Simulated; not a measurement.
# Mg6Pt2, PBE0: a self-consistent calculation at fixed positions

Program: an electronic-structure code (development build), plane waves with its own PAW datasets. The cell is a known structure type with other elements put in, at an estimated volume. It was generated, and needn't be a real material.

## Input

Lengths are in Å, energies in eV and positions fractional. Keys for the starting density, mixing and convergence are left out.

```yaml
crystal:
  lattice:
    - [4.573689, 0.0, 0.0]
    - [-2.286845, 3.960932, 0.0]
    - [0.0, 0.0, 8.273662]
  atoms:
    - { symbol: Mg, position: [0.3333, 0.6667, 0.583] }
    - { symbol: Mg, position: [0.6666, 0.3333, 0.083] }
    - { symbol: Mg, position: [0.3333, 0.6667, 0.917] }
    - { symbol: Mg, position: [0.6667, 0.3334, 0.417] }
    - { symbol: Mg, position: [0.0, 0.0, 0.25] }
    - { symbol: Mg, position: [0.0, 0.0, 0.75] }
    - { symbol: Pt, position: [0.3333, 0.6667, 0.25] }
    - { symbol: Pt, position: [0.6666, 0.3333, 0.75] }
kpoints:
  mp_grid: { grid: [3, 3, 1], shift: [0, 0, 0] }
magnetization:
  spin_polarized: false
scf:
  occupations: { method: fermi_dirac, width: 0.034 }
hamiltonian:
  pseudopotentials: { kind: paw }
  xc: pbe0
basis:
  ecutwfc: 420
```

## Result

The hybrid ran on the mesh above. Its free energy and density were then corrected to a 5×5×2 mesh, by adding the change that a PBE run showed between the two meshes.

- Free energy: -36595.0764 eV per cell, -4574.3845 eV per atom (its zero depends on the PAW datasets)
- Valence electrons: 96
- k-points at the start of the run: 5
- Spin: not polarised

Electrons near each atom are the smooth valence density's integral over a sphere (radii in Å: Mg 1.40, Pt 1.40). The spheres may overlap, only waves up to 11 Å⁻¹ are summed, and the values aren't ionic charges.

| Atom | Electrons |
|---|---|
| Mg 1 | 9.04 |
| Mg 2 | 9.04 |
| Mg 3 | 9.04 |
| Mg 4 | 9.04 |
| Mg 5 | 9.17 |
| Mg 6 | 9.17 |
| Pt 7 | 17.10 |
| Pt 8 | 17.10 |

Long-wave Fourier components of the smooth valence density, as the integral over the cell of the density times exp(-iG·r), in electrons:

| h k l | d, Å | Re | Im |
|---|---|---|---|
| 0 0 2 | 4.137 | -27.5 | 0.00 |
| 0 1 0 | 3.961 | -13.5 | 0.00 |
| 1 -1 0 | 3.961 | -13.5 | -0.01 |
| 1 0 0 | 3.961 | -13.5 | -0.01 |
| 0 1 1 | 3.573 | 8.62 | 0.00 |
| 0 1 -1 | 3.573 | -8.62 | 0.00 |
| 1 -1 1 | 3.573 | 8.62 | 0.00 |
| 1 -1 -1 | 3.573 | -8.62 | 0.00 |
| 1 0 1 | 3.573 | -8.62 | -0.01 |
| 1 0 -1 | 3.573 | 8.61 | 0.00 |
| 0 1 2 | 2.861 | -10.6 | 0.00 |
| 0 1 -2 | 2.861 | -10.5 | 0.00 |
| 1 -1 2 | 2.861 | -10.6 | 0.00 |
| 1 -1 -2 | 2.861 | -10.6 | 0.00 |

This state isn't known to be the ground state.
